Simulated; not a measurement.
# Cu4Sc4O8, a composed functional: a self-consistent calculation at fixed positions

Program: an electronic-structure code (development build), plane waves with its own PAW datasets. The cell is a slab in vacuum. It was generated, and needn't be a real material.

## Input

Lengths are in Å, energies in eV and positions fractional. Keys for the starting density, mixing and convergence are left out.

```yaml
crystal:
  lattice:
    - [3.385702, 0.0, 0.0]
    - [1.71282, -2.922987, 0.0]
    - [0.0, 0.0, 32.901085]
  atoms:
    - { symbol: Cu, position: [0.306478, 0.35939, 0.2396] }
    - { symbol: Cu, position: [0.278005, 0.385255, 0.580476] }
    - { symbol: Cu, position: [0.667134, 0.67833, 0.06836] }
    - { symbol: Cu, position: [0.634791, 0.699274, 0.409554] }
    - { symbol: Sc, position: [0.984049, 0.017818, 0.155551] }
    - { symbol: Sc, position: [0.967646, 0.033825, 0.494809] }
    - { symbol: Sc, position: [0.975647, 0.025346, 0.324466] }
    - { symbol: Sc, position: [0.948346, 0.063058, 0.664253] }
    - { symbol: O, position: [0.31873, 0.346325, 0.183321] }
    - { symbol: O, position: [0.288314, 0.389258, 0.526602] }
    - { symbol: O, position: [0.666423, 0.665023, 0.016543] }
    - { symbol: O, position: [0.646131, 0.705443, 0.355398] }
    - { symbol: O, position: [0.313843, 0.360273, 0.29364] }
    - { symbol: O, position: [0.287286, 0.382866, 0.634228] }
    - { symbol: O, position: [0.658491, 0.672842, 0.123465] }
    - { symbol: O, position: [0.629147, 0.711566, 0.464056] }
kpoints:
  mp_grid: { grid: [6, 6, 1], shift: [0.0, 0.0, 0.0] }
magnetization:
  spin_polarized: false
scf:
  occupations: { method: fermi_dirac, width: 0.1453 }
  lower_state_search: "off"
hamiltonian:
  pseudopotentials: { kind: paw }
  xc: { exchange: pbe, correlation: pbe }
basis:
  ecutwfc: 420
```

## Result

- Free energy: -39593.4602 eV per cell, -2474.5913 eV per atom (its zero depends on the PAW datasets)
- Energy extrapolated to zero smearing: -39593.2004 eV per cell
- Valence electrons: 168
- k-points at the start of the run: 20
- Spin: not polarised

Electrons near each atom are the smooth valence density's integral over a sphere (radii in Å: Cu 1.40, Sc 1.40, O 0.95). The spheres may overlap, only waves up to 11 Å⁻¹ are summed, and the values aren't ionic charges.

| Atom | Electrons |
|---|---|
| Cu 1 | 19.06 |
| Cu 2 | 19.26 |
| Cu 3 | 19.24 |
| Cu 4 | 19.18 |
| Sc 5 | 9.72 |
| Sc 6 | 9.66 |
| Sc 7 | 9.67 |
| Sc 8 | 9.51 |
| O 9 | 5.73 |
| O 10 | 5.75 |
| O 11 | 5.36 |
| O 12 | 5.74 |
| O 13 | 5.75 |
| O 14 | 5.73 |
| O 15 | 5.73 |
| O 16 | 5.74 |

Long-wave Fourier components of the smooth valence density, as its integral over the cell times exp(-iG·r), in electrons:

| h k l | d, Å | Re | Im |
|---|---|---|---|
| 0 0 1 | 32.901 | -37.7 | -54.2 |
| 0 0 2 | 16.451 | 12.6 | -33.5 |
| 0 0 3 | 10.967 | 3.92 | -0.49 |
| 0 0 4 | 8.225 | -11.5 | -11.1 |
| 0 0 5 | 6.580 | 6.58 | -18.4 |
| 0 0 6 | 5.484 | -11.5 | -6.69 |
| 0 0 7 | 4.700 | -5.24 | 1.61 |
| 0 0 8 | 4.113 | -7.80 | -5.69 |
| 0 0 9 | 3.656 | -2.99 | -4.24 |
| 0 0 10 | 3.290 | -5.60 | 7.15 |
| 0 0 11 | 2.991 | -33.4 | 9.21 |
| 1 1 0 | 2.938 | -23.3 | 0.58 |
| 1 1 1 | 2.927 | -8.27 | -4.73 |
| 1 1 -1 | 2.927 | 7.39 | -28.4 |

This state isn't known to be the ground state.
